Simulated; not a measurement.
# As8La6, RPBE: a self-consistent calculation at fixed positions

Program: an electronic-structure code (development build), plane waves with its own PAW datasets. The cell is a known structure type with other elements put in, then strained and with its atoms displaced. It was generated, and needn't be a real material.

## Input

Lengths are in Å, energies in eV and positions fractional. Keys for the starting density, mixing and convergence are left out.

```yaml
crystal:
  lattice:
    - [-7.458052, -0.019889, 2.988661]
    - [0.049411, 0.007061, 6.100146]
    - [0.052937, 9.137245, 3.060652]
  atoms:
    - { symbol: As, position: [0.819576, 0.850136, 0.988018] }
    - { symbol: As, position: [0.171949, 0.665826, 0.008832] }
    - { symbol: As, position: [0.680211, 0.918886, 0.489954] }
    - { symbol: As, position: [0.331484, 0.091456, 0.503688] }
    - { symbol: As, position: [0.3314, 0.397685, 0.837112] }
    - { symbol: As, position: [0.67534, 0.568062, 0.158149] }
    - { symbol: As, position: [0.173185, 0.988299, 0.336106] }
    - { symbol: As, position: [0.829869, 0.497227, 0.65646] }
    - { symbol: La, position: [0.997331, 0.257726, 0.998371] }
    - { symbol: La, position: [0.519802, 0.495661, 0.499533] }
    - { symbol: La, position: [0.493377, 0.139728, 0.165629] }
    - { symbol: La, position: [0.506802, 0.798737, 0.837113] }
    - { symbol: La, position: [0.998316, 0.882342, 0.663538] }
    - { symbol: La, position: [0.997721, 0.566831, 0.333354] }
kpoints:
  mp_grid: { grid: [3, 4, 2], shift: [0.5, 0.0, 0.5] }
magnetization:
  spin_polarized: false
scf:
  occupations: { method: fermi_dirac }
  lower_state_search: "off"
hamiltonian:
  pseudopotentials: { kind: paw }
  xc: rpbe
basis:
  ecutwfc: 420
```

## Result

- Free energy: -76469.3776 eV per cell, -5462.0984 eV per atom (its zero depends on the PAW datasets)
- Energy extrapolated to zero smearing: -76469.1985 eV per cell
- Valence electrons: 186
- k-points at the start of the run: 12
- Spin: not polarised

Electrons near each atom are the smooth valence density's integral over a sphere (radii in Å: As 1.40, La 1.40). The spheres may overlap, only waves up to 11 Å⁻¹ are summed, and the values aren't ionic charges.

| Atom | Electrons |
|---|---|
| As 1 | 14.08 |
| As 2 | 14.04 |
| As 3 | 14.11 |
| As 4 | 14.06 |
| As 5 | 14.02 |
| As 6 | 14.07 |
| As 7 | 14.05 |
| As 8 | 14.10 |
| La 9 | 8.16 |
| La 10 | 8.16 |
| La 11 | 8.16 |
| La 12 | 8.16 |
| La 13 | 8.16 |
| La 14 | 8.16 |

Long-wave Fourier components of the smooth valence density, as its integral over the cell times exp(-iG·r), in electrons:

| h k l | d, Å | Re | Im |
|---|---|---|---|
| 0 0 1 | 9.134 | 0.02 | -0.52 |
| 1 0 0 | 7.482 | -0.15 | 2.45 |
| 1 0 -1 | 5.806 | 11.2 | -0.94 |
| 1 0 1 | 5.770 | 9.09 | -1.19 |
| 0 1 1 | 5.431 | -21.5 | -1.81 |
| 0 1 0 | 5.418 | -1.21 | 21.3 |
| 1 1 0 | 5.369 | -23.8 | -0.41 |
| 1 1 1 | 5.368 | -1.65 | 20.4 |
| 0 0 2 | 4.567 | 28.4 | 0.83 |
| 0 1 2 | 4.163 | 21.7 | 25.3 |
| 0 1 -1 | 4.145 | -22.0 | 22.6 |
| 1 1 -1 | 4.129 | 23.5 | 22.3 |
| 1 1 2 | 4.128 | -23.6 | 20.2 |
| 1 0 -2 | 3.909 | -32.3 | 3.67 |

This state isn't known to be the ground state.
